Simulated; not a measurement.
# I6Cs2Te, revPBE: a self-consistent calculation at fixed positions

Program: an electronic-structure code (development build), plane waves with its own PAW datasets. The cell is a known structure type with other elements put in, at an estimated volume, with no exact symmetry. It was generated, and needn't be a real material.

## Input

Lengths are in Å, energies in eV and positions fractional. Keys for the starting density, mixing and convergence are left out.

```yaml
crystal:
  lattice:
    - [-0.03533134, 5.81058834, 6.02259966]
    - [5.54688141, 0.18902965, 5.79823868]
    - [5.78055782, 5.81990376, -0.04464676]
  atoms:
    - { symbol: I, position: [0.76475, 0.211542, 0.275796] }
    - { symbol: I, position: [0.242226, 0.731292, 0.263689] }
    - { symbol: I, position: [0.261153, 0.751823, 0.709598] }
    - { symbol: I, position: [0.761253, 0.244884, 0.723862] }
    - { symbol: I, position: [0.233811, 0.249672, 0.744229] }
    - { symbol: I, position: [0.726632, 0.758578, 0.267157] }
    - { symbol: Cs, position: [0.216898, 0.24342, 0.253334] }
    - { symbol: Cs, position: [0.723852, 0.779455, 0.752285] }
    - { symbol: Te, position: [0.99031, 0.009421, 0.005838] }
kpoints:
  mp_grid: { grid: [3, 3, 3], shift: [0.0, 0.5, 0.5] }
magnetization:
  spin_polarized: false
scf:
  occupations: { method: gaussian, width: 0.0111 }
  lower_state_search: "off"
hamiltonian:
  pseudopotentials: { kind: paw }
  xc: revpbe
basis:
  ecutwfc: 420
```

## Result

- Free energy: -63464.4379 eV per cell, -7051.6042 eV per atom (its zero depends on the PAW datasets)
- Energy extrapolated to zero smearing: -63464.4379 eV per cell
- Valence electrons: 136
- k-points at the start of the run: 14
- Spin: not polarised

Electrons near each atom are the smooth valence density's integral over a sphere (radii in Å: I 1.40, Cs 1.40, Te 1.40). The spheres may overlap, only waves up to 11 Å⁻¹ are summed, and the values aren't ionic charges.

| Atom | Electrons |
|---|---|
| I 1 | 15.14 |
| I 2 | 15.10 |
| I 3 | 15.09 |
| I 4 | 15.10 |
| I 5 | 15.10 |
| I 6 | 15.09 |
| Cs 7 | 6.70 |
| Cs 8 | 6.69 |
| Te 9 | 13.89 |

Long-wave Fourier components of the smooth valence density, as the integral over the cell of the density times exp(-iG·r), in electrons:

| h k l | d, Å | Re | Im |
|---|---|---|---|
| 0 0 1 | 6.780 | 1.70 | -0.80 |
| 1 0 0 | 6.755 | 15.7 | 0.70 |
| 1 1 1 | 6.710 | 11.0 | -0.62 |
| 0 1 0 | 6.420 | 18.6 | -0.44 |
| 1 1 0 | 5.926 | 29.6 | -1.50 |
| 1 0 1 | 5.716 | 28.9 | -1.07 |
| 0 1 1 | 5.674 | 29.5 | -3.27 |
| 1 0 -1 | 4.198 | -3.89 | 1.01 |
| 2 1 1 | 4.181 | -4.27 | -4.12 |
| 1 1 2 | 4.101 | -2.96 | -6.00 |
| 0 1 -1 | 4.050 | -5.50 | -0.29 |
| 1 2 1 | 4.005 | -4.42 | -2.16 |
| 1 -1 0 | 3.957 | -4.28 | 14.3 |
| 2 1 0 | 3.615 | 11.1 | 0.63 |

This state isn't known to be the ground state.
